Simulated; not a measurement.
# YB2Ru3, a composed functional +U: a self-consistent calculation at fixed positions

Program: an electronic-structure code (development build), plane waves with its own PAW datasets. The cell is a slab in vacuum. It was generated, and needn't be a real material.

## Input

Lengths are in Å, energies in eV and positions fractional. Keys for the starting density, mixing and convergence are left out.

```yaml
crystal:
  lattice:
    - [3.055722, 0.0, 0.0]
    - [-0.008279, -5.527299, 0.0]
    - [0.0, 0.0, 13.184889]
  atoms:
    - { symbol: "Y", position: [0.973381, 0.278638, 0.208928] }
    - { symbol: B, position: [0.005609, 0.797342, 0.083508] }
    - { symbol: B, position: [0.031154, 0.787904, 0.334989] }
    - { symbol: Ru, position: [0.513882, 0.033657, 0.032175] }
    - { symbol: Ru, position: [0.471599, 0.777184, 0.217149] }
    - { symbol: Ru, position: [0.516402, 0.531102, 0.031944] }
kpoints:
  mp_grid: { grid: [6, 3, 1], shift: [0.0, 0.0, 0.0] }
magnetization:
  spin_polarized: false
scf:
  occupations: { method: fermi_dirac }
  lower_state_search: "off"
hamiltonian:
  pseudopotentials: { kind: paw }
  xc:
    exchange: { pbe: { weight: 1.0, kappa: 0.544, mu: 0.2029 } }
    correlation: lda
  hubbard:
    projectors: all-electron-ortho-atomic
    sites: [{ species: Ru, l: d, u_eff: 2.27 }]
basis:
  ecutwfc: 420
```

## Result

- Free energy: -21914.8112 eV per cell, -3652.4685 eV per atom (its zero depends on the PAW datasets)
- Energy extrapolated to zero smearing: -21914.7020 eV per cell
- Valence electrons: 65
- k-points at the start of the run: 10
- Spin: not polarised

Electrons near each atom are the smooth valence density's integral over a sphere (radii in Å: Y 1.40, B 1.15, Ru 1.40). The spheres may overlap, only waves up to 11 Å⁻¹ are summed, and the values aren't ionic charges.

| Atom | Electrons |
|---|---|
| Y 1 | 8.90 |
| B 2 | 3.04 |
| B 3 | 2.41 |
| Ru 4 | 15.20 |
| Ru 5 | 15.35 |
| Ru 6 | 15.09 |

Eigenvalues of the Hubbard occupation matrices (for one spin):

- Ru 4 4d: 0.64 0.69 0.71 0.79 0.86
- Ru 5 4d: 0.62 0.67 0.74 0.82 0.86
- Ru 6 4d: 0.65 0.69 0.71 0.78 0.88

Long-wave Fourier components of the smooth valence density, as the integral over the cell of the density times exp(-iG·r), in electrons:

| h k l | d, Å | Re | Im |
|---|---|---|---|
| 0 0 1 | 13.185 | 37.4 | -35.4 |
| 0 0 2 | 6.592 | 5.35 | -21.6 |
| 0 1 0 | 5.527 | 2.04 | 9.63 |
| 0 1 1 | 5.098 | 8.47 | -0.42 |
| 0 1 -1 | 5.098 | -7.76 | 2.82 |
| 0 0 3 | 4.395 | 9.99 | -1.02 |
| 0 1 2 | 4.236 | 0.31 | -5.42 |
| 0 1 -2 | 4.236 | -1.87 | -4.83 |
| 0 1 3 | 3.440 | -3.07 | -0.17 |
| 0 1 -3 | 3.440 | 3.16 | -0.65 |
| 0 0 4 | 3.296 | 23.0 | -5.23 |
| 1 0 0 | 3.056 | -21.4 | 0.65 |
| 1 0 1 | 2.977 | -19.4 | 8.38 |
| 1 0 -1 | 2.977 | -17.9 | -4.91 |

This state isn't known to be the ground state.
